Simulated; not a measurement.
# Ge4Eu4S4, PBE: a self-consistent calculation at fixed positions

Program: an electronic-structure code (development build), plane waves with its own PAW datasets. The cell is a known structure type with other elements put in, at an estimated volume. It was generated, and needn't be a real material.

## Input

Lengths are in Å, energies in eV and positions fractional. Keys for the starting density, mixing and convergence are left out.

```yaml
crystal:
  lattice:
    - [0.0, 4.02186898, 0.0]
    - [8.04373796, 0.0, 0.0]
    - [2.01093449, 2.01093449, -8.74537821]
  atoms:
    - { symbol: Ge, position: [0.5, 0.0, 0.0] }
    - { symbol: Ge, position: [0.5, 0.5, 0.0] }
    - { symbol: Ge, position: [0.0, 0.25, 0.0] }
    - { symbol: Ge, position: [0.0, 0.75, 0.0] }
    - { symbol: Eu, position: [0.1394, 0.0697, 0.7212] }
    - { symbol: Eu, position: [0.1394, 0.5697, 0.7212] }
    - { symbol: Eu, position: [0.8606, 0.4303, 0.2788] }
    - { symbol: Eu, position: [0.8606, 0.9303, 0.2788] }
    - { symbol: S, position: [0.3113, 0.15565, 0.3774] }
    - { symbol: S, position: [0.3113, 0.65565, 0.3774] }
    - { symbol: S, position: [0.6887, 0.34435, 0.6226] }
    - { symbol: S, position: [0.6887, 0.84435, 0.6226] }
kpoints:
  mp_grid: { grid: [5, 3, 2], shift: [0.0, 0.0, 0.5] }
magnetization:
  spin_polarized: true
scf:
  occupations: { method: fermi_dirac, width: 0.013 }
hamiltonian:
  pseudopotentials: { kind: paw }
  xc: pbe
basis:
  ecutwfc: 420
```

## Result

- Free energy: -55866.0181 eV per cell, -4655.5015 eV per atom (its zero depends on the PAW datasets)
- Energy extrapolated to zero smearing: -55866.0145 eV per cell
- Valence electrons: 148
- k-points at the start of the run: 15
- Spin: collinear
- Total spin moment of the cell: about 25.6 μB

Electrons near each atom are the smooth valence density's integral over a sphere (radii in Å: Ge 1.40, Eu 1.40, S 1.32). The spheres may overlap, only waves up to 11 Å⁻¹ are summed, and the values aren't ionic charges. The spin moments are the program's own, from other spheres that don't overlap.

| Atom | Electrons | Spin moment, μB |
|---|---|---|
| Ge 1 | 12.69 | -0.02 |
| Ge 2 | 12.69 | -0.02 |
| Ge 3 | 12.69 | -0.05 |
| Ge 4 | 12.69 | -0.05 |
| Eu 5 | 14.74 | 6.48 |
| Eu 6 | 14.74 | 6.48 |
| Eu 7 | 14.74 | 6.48 |
| Eu 8 | 14.74 | 6.48 |
| S 9 | 5.26 | -0.16 |
| S 10 | 5.26 | -0.16 |
| S 11 | 5.26 | -0.16 |
| S 12 | 5.26 | -0.16 |

Long-wave Fourier components of the smooth valence density, as its integral over the cell times exp(-iG·r), in electrons:

| h k l | d, Å | Re | Im |
|---|---|---|---|
| 0 0 1 | 8.745 | 25.9 | 0.00 |
| 0 0 2 | 4.373 | -0.60 | 0.00 |
| 0 2 0 | 3.920 | 24.4 | 0.00 |
| 0 2 1 | 3.920 | 24.4 | 0.00 |
| 1 0 0 | 3.920 | 24.4 | 0.00 |
| 1 0 1 | 3.920 | 24.4 | 0.00 |
| 0 2 2 | 3.311 | -24.9 | 0.00 |
| 0 2 -1 | 3.311 | -24.9 | 0.00 |
| 1 0 2 | 3.311 | -24.9 | 0.00 |
| 1 0 -1 | 3.311 | -24.9 | 0.00 |
| 0 0 3 | 2.915 | 63.8 | 0.00 |
| 1 2 1 | 2.844 | 9.06 | 0.00 |
| 1 -2 0 | 2.844 | 9.05 | 0.00 |
| 1 2 0 | 2.704 | -48.6 | 0.00 |

This state isn't known to be the ground state.
